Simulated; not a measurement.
# Eu3Si, PBE: a self-consistent calculation at fixed positions

Program: an electronic-structure code (development build), plane waves with its own PAW datasets. The cell is a known structure type with other elements put in, then strained and with its atoms displaced. It was generated, and needn't be a real material.

## Input

Lengths are in Å, energies in eV and positions fractional. Keys for the starting density, mixing and convergence are left out.

```yaml
crystal:
  lattice:
    - [4.958695, -0.02512, -0.004587]
    - [-0.02512, 4.911232, 0.016104]
    - [-0.004587, 0.016104, 4.934492]
  atoms:
    - { symbol: Eu, position: [0.009801, 0.509091, 0.485728] }
    - { symbol: Eu, position: [0.506168, 0.987044, 0.511836] }
    - { symbol: Eu, position: [0.493864, 0.520547, 0.978169] }
    - { symbol: Si, position: [0.992696, 0.978553, 0.063257] }
kpoints:
  mp_grid: { grid: [4, 4, 4], shift: [0.5, 0.5, 0.0] }
magnetization:
  spin_polarized: false
scf:
  occupations: { method: fermi_dirac }
  lower_state_search: "off"
hamiltonian:
  pseudopotentials: { kind: paw }
  xc: pbe
basis:
  ecutwfc: 420
```

## Result

- Free energy: -26916.2597 eV per cell, -6729.0649 eV per atom (its zero depends on the PAW datasets)
- Energy extrapolated to zero smearing: -26915.0723 eV per cell
- Valence electrons: 55
- k-points at the start of the run: 32
- Spin: not polarised

Electrons near each atom are the smooth valence density's integral over a sphere (radii in Å: Eu 1.40, Si 1.40). The spheres may overlap, only waves up to 11 Å⁻¹ are summed, and the values aren't ionic charges.

| Atom | Electrons |
|---|---|
| Eu 1 | 14.80 |
| Eu 2 | 14.80 |
| Eu 3 | 14.79 |
| Si 4 | 2.97 |

Long-wave Fourier components of the smooth valence density, as its integral over the cell times exp(-iG·r), in electrons:

| h k l | d, Å | Re | Im |
|---|---|---|---|
| 1 0 0 | 4.958 | -10.7 | -0.70 |
| 0 0 1 | 4.934 | -11.0 | 0.58 |
| 0 1 0 | 4.911 | -10.6 | 3.95 |
| 1 -1 0 | 3.507 | -9.30 | 3.04 |
| 1 0 -1 | 3.501 | -9.20 | 3.80 |
| 1 0 1 | 3.494 | -9.20 | -3.99 |
| 0 1 1 | 3.492 | -9.26 | -0.24 |
| 1 1 0 | 3.472 | -9.15 | 0.12 |
| 0 1 -1 | 3.470 | -9.00 | 0.38 |
| 1 -1 -1 | 2.867 | 28.4 | -0.74 |
| 1 -1 1 | 2.851 | 27.5 | 1.35 |
| 1 1 1 | 2.844 | 28.2 | -0.31 |
| 1 1 -1 | 2.835 | 27.5 | -2.42 |
| 2 0 0 | 2.479 | 24.2 | -0.93 |

This state isn't known to be the ground state.
